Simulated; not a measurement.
# S4Li2Cu2, r2SCAN: a self-consistent calculation at fixed positions

Program: an electronic-structure code (development build), plane waves with its own PAW datasets. The cell is a known structure type with other elements put in, at an estimated volume. It was generated, and needn't be a real material.

## Input

Lengths are in Å, energies in eV and positions fractional. Keys for the starting density, mixing and convergence are left out.

```yaml
crystal:
  lattice:
    - [-0.61979378, 4.66681297, -5.78210487]
    - [3.06225657, -1.55560432, 0.0]
    - [0.61979378, 1.55560432, 5.78210487]
  atoms:
    - { symbol: S, position: [0.2415, 0.761, 0.0365] }
    - { symbol: S, position: [0.7415, 0.761, 0.5365] }
    - { symbol: S, position: [0.2585, 0.239, 0.4635] }
    - { symbol: S, position: [0.7585, 0.239, 0.9635] }
    - { symbol: Li, position: [0.0, 0.5, 0.5] }
    - { symbol: Li, position: [0.5, 0.5, 0.0] }
    - { symbol: Cu, position: [0.0, 0.0, 0.0], spin: 1.0 }
    - { symbol: Cu, position: [0.5, 0.0, 0.5], spin: 1.0 }
kpoints:
  mp_grid: { grid: [4, 6, 4], shift: [0.5, 0.0, 0.0] }
magnetization:
  spin_polarized: true
scf:
  occupations: { method: fermi_dirac, width: 0.0276 }
hamiltonian:
  pseudopotentials: { kind: paw }
  xc: r2scan
basis:
  ecutwfc: 500
```

## Result

- Free energy: -17298.6882 eV per cell, -2162.3360 eV per atom (its zero depends on the PAW datasets)
- Energy extrapolated to zero smearing: -17298.6829 eV per cell
- Valence electrons: 68
- k-points at the start of the run: 48
- Spin: collinear, with every site's spin moment under 0.01 μB

Electrons near each atom are the smooth valence density's integral over a sphere (radii in Å: S 1.32, Li 1.40, Cu 1.40). The spheres may overlap, only waves up to 11 Å⁻¹ are summed, and the values aren't ionic charges.

| Atom | Electrons |
|---|---|
| S 1 | 5.60 |
| S 2 | 5.60 |
| S 3 | 5.60 |
| S 4 | 5.60 |
| Li 5 | 2.78 |
| Li 6 | 2.78 |
| Cu 7 | 19.52 |
| Cu 8 | 19.52 |

Long-wave Fourier components of the smooth valence density, as its integral over the cell times exp(-iG·r), in electrons:

| h k l | d, Å | Re | Im |
|---|---|---|---|
| 1 0 -1 | 5.782 | 35.3 | 0.00 |
| 0 1 0 | 3.045 | 26.3 | 0.00 |
| 2 0 -2 | 2.891 | 23.8 | 0.00 |
| 1 -1 -1 | 2.821 | 22.8 | 0.00 |
| 1 0 1 | 2.724 | 22.7 | 0.00 |
| 2 -1 0 | 2.724 | 22.7 | 0.00 |
| 2 0 0 | 2.665 | 22.5 | 0.00 |
| 1 -1 1 | 2.665 | 22.5 | 0.00 |
| 1 1 -1 | 2.583 | 37.6 | 0.00 |
| 0 0 2 | 2.303 | 33.5 | 0.00 |
| 3 -1 -1 | 2.303 | 33.5 | 0.00 |
| 2 -1 -2 | 2.218 | 18.3 | 0.00 |
| 3 0 -1 | 2.200 | 19.4 | 0.00 |
| 0 1 -2 | 2.200 | 19.4 | 0.00 |

This state isn't known to be the ground state.
